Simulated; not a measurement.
# GdTmS2, r2SCAN +U: a self-consistent calculation at fixed positions

Program: an electronic-structure code (development build), plane waves with its own PAW datasets. The cell is a known structure type with other elements put in, at an estimated volume. It was generated, and needn't be a real material.

## Input

Lengths are in Å, energies in eV and positions fractional. Keys for the starting density, mixing and convergence are left out.

```yaml
crystal:
  lattice:
    - [1.964582, 3.402753, 0.0]
    - [-1.964582, 3.402753, 0.0]
    - [0.0, -2.268502, 7.19439]
  atoms:
    - { symbol: Gd, position: [0.0, 0.0, 0.0] }
    - { symbol: Tm, position: [0.5, 0.5, 0.5] }
    - { symbol: S, position: [0.23376, 0.23376, 0.70128] }
    - { symbol: S, position: [0.76624, 0.76624, 0.29872] }
kpoints:
  mp_grid: { grid: [5, 5, 3], shift: [0.5, 0.5, 0.0] }
magnetization:
  spin_polarized: false
scf:
  occupations: { method: fermi_dirac, width: 0.0659 }
hamiltonian:
  pseudopotentials: { kind: paw }
  xc: r2scan
  hubbard:
    projectors: atomic
    sites:
      - { species: Gd, l: f, u_eff: 2.13 }
      - { species: Tm, l: f, u_eff: 5.34 }
basis:
  ecutwfc: 500
```

## Result

- Free energy: -24079.0786 eV per cell, -6019.7697 eV per atom (its zero depends on the PAW datasets)
- Energy extrapolated to zero smearing: -24079.0368 eV per cell
- Valence electrons: 53
- k-points at the start of the run: 24
- Spin: not polarised

Electrons near each atom are the smooth valence density's integral over a sphere (radii in Å: Gd 1.40, Tm 1.40, S 1.32). The spheres may overlap, only waves up to 11 Å⁻¹ are summed, and the values aren't ionic charges.

| Atom | Electrons |
|---|---|
| Gd 1 | 15.85 |
| Tm 2 | 20.95 |
| S 3 | 5.44 |
| S 4 | 5.44 |

Eigenvalues of the Hubbard occupation matrices (for one spin):

- Gd 1 4f: 0.00 0.00 0.00 0.98 0.98 0.99 0.99
- Tm 2 4f: 0.30 1.00 1.00 1.00 1.00 1.00 1.00

Long-wave Fourier components of the smooth valence density, as its integral over the cell times exp(-iG·r), in electrons:

| h k l | d, Å | Re | Im |
|---|---|---|---|
| 0 0 1 | 7.194 | -8.33 | 0.00 |
| 0 0 2 | 3.597 | 23.7 | 0.00 |
| 0 1 0 | 3.361 | -4.49 | 0.00 |
| 1 0 0 | 3.361 | -4.49 | 0.00 |
| 1 1 -1 | 3.361 | -4.51 | 0.00 |
| 0 1 -1 | 3.245 | 21.8 | 0.00 |
| 1 0 -1 | 3.245 | 21.8 | 0.00 |
| 1 1 0 | 3.245 | 21.8 | 0.00 |
| 0 1 1 | 2.878 | 30.3 | 0.00 |
| 1 0 1 | 2.878 | 30.3 | 0.00 |
| 1 1 -2 | 2.878 | 30.3 | 0.00 |
| 0 1 -2 | 2.672 | -3.02 | 0.00 |
| 1 0 -2 | 2.672 | -3.02 | 0.00 |
| 1 1 1 | 2.672 | -3.03 | 0.00 |

A later search on this cell and these settings reached a state 1.2 meV per atom lower, so the state above isn't the ground state.
